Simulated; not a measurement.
# NbCoSn, PBE with spin-orbit coupling: a self-consistent calculation at fixed positions

Program: an electronic-structure code (development build), plane waves with its own PAW datasets. The cell is a known structure type with other elements put in, at an estimated volume. It was generated, and needn't be a real material.

## Input

Lengths are in Å, energies in eV and positions fractional. Keys for the starting density, mixing and convergence are left out.

```yaml
crystal:
  lattice:
    - [0.0, 3.0309, 3.0309]
    - [3.0309, 0.0, 3.0309]
    - [3.0309, 3.0309, 0.0]
  atoms:
    - { symbol: Nb, position: [0.25, 0.25, 0.25] }
    - { symbol: Co, position: [0.0, 0.0, 0.0] }
    - { symbol: Sn, position: [0.5, 0.5, 0.5] }
kpoints:
  mp_grid: { grid: [5, 5, 5], shift: [0.0, 0.0, 0.0] }
magnetization:
  noncollinear: true
  spin_orbit: true
scf:
  occupations: { method: fermi_dirac, width: 0.0401 }
hamiltonian:
  pseudopotentials: { kind: paw_fr }
  xc: pbe
basis:
  ecutwfc: 420
```

## Result

- Free energy: -15704.2696 eV per cell, -5234.7565 eV per atom (its zero depends on the PAW datasets)
- Energy extrapolated to zero smearing: -15704.2611 eV per cell
- Valence electrons: 44
- k-points at the start of the run: 10
- Spin: spinor wavefunctions, with every site's spin moment under 0.01 μB

Electrons near each atom are the smooth valence density's integral over a sphere (radii in Å: Nb 1.40, Co 1.39, Sn 1.40). The spheres may overlap, only waves up to 11 Å⁻¹ are summed, and the values aren't ionic charges.

| Atom | Electrons |
|---|---|
| Nb 1 | 11.67 |
| Co 2 | 16.63 |
| Sn 3 | 12.61 |

Long-wave Fourier components of the smooth valence density, as its integral over the cell times exp(-iG·r), in electrons:

| h k l | d, Å | Re | Im |
|---|---|---|---|
| 0 0 1 | 3.500 | 4.34 | -7.87 |
| 0 1 0 | 3.500 | 4.34 | -7.87 |
| 1 0 0 | 3.500 | 4.34 | -7.87 |
| 1 1 1 | 3.500 | 4.34 | 7.87 |
| 0 1 1 | 3.031 | 14.0 | 0.00 |
| 1 0 1 | 3.031 | 14.0 | 0.00 |
| 1 1 0 | 3.031 | 14.0 | 0.00 |
| 0 1 -1 | 2.143 | 20.0 | 0.00 |
| 1 0 -1 | 2.143 | 20.0 | 0.00 |
| 1 1 2 | 2.143 | 20.0 | 0.00 |
| 1 2 1 | 2.143 | 20.0 | 0.00 |
| 1 -1 0 | 2.143 | 20.0 | 0.00 |
| 2 1 1 | 2.143 | 20.0 | 0.00 |
| 1 1 -1 | 1.828 | 4.21 | -3.03 |

This state isn't known to be the ground state.
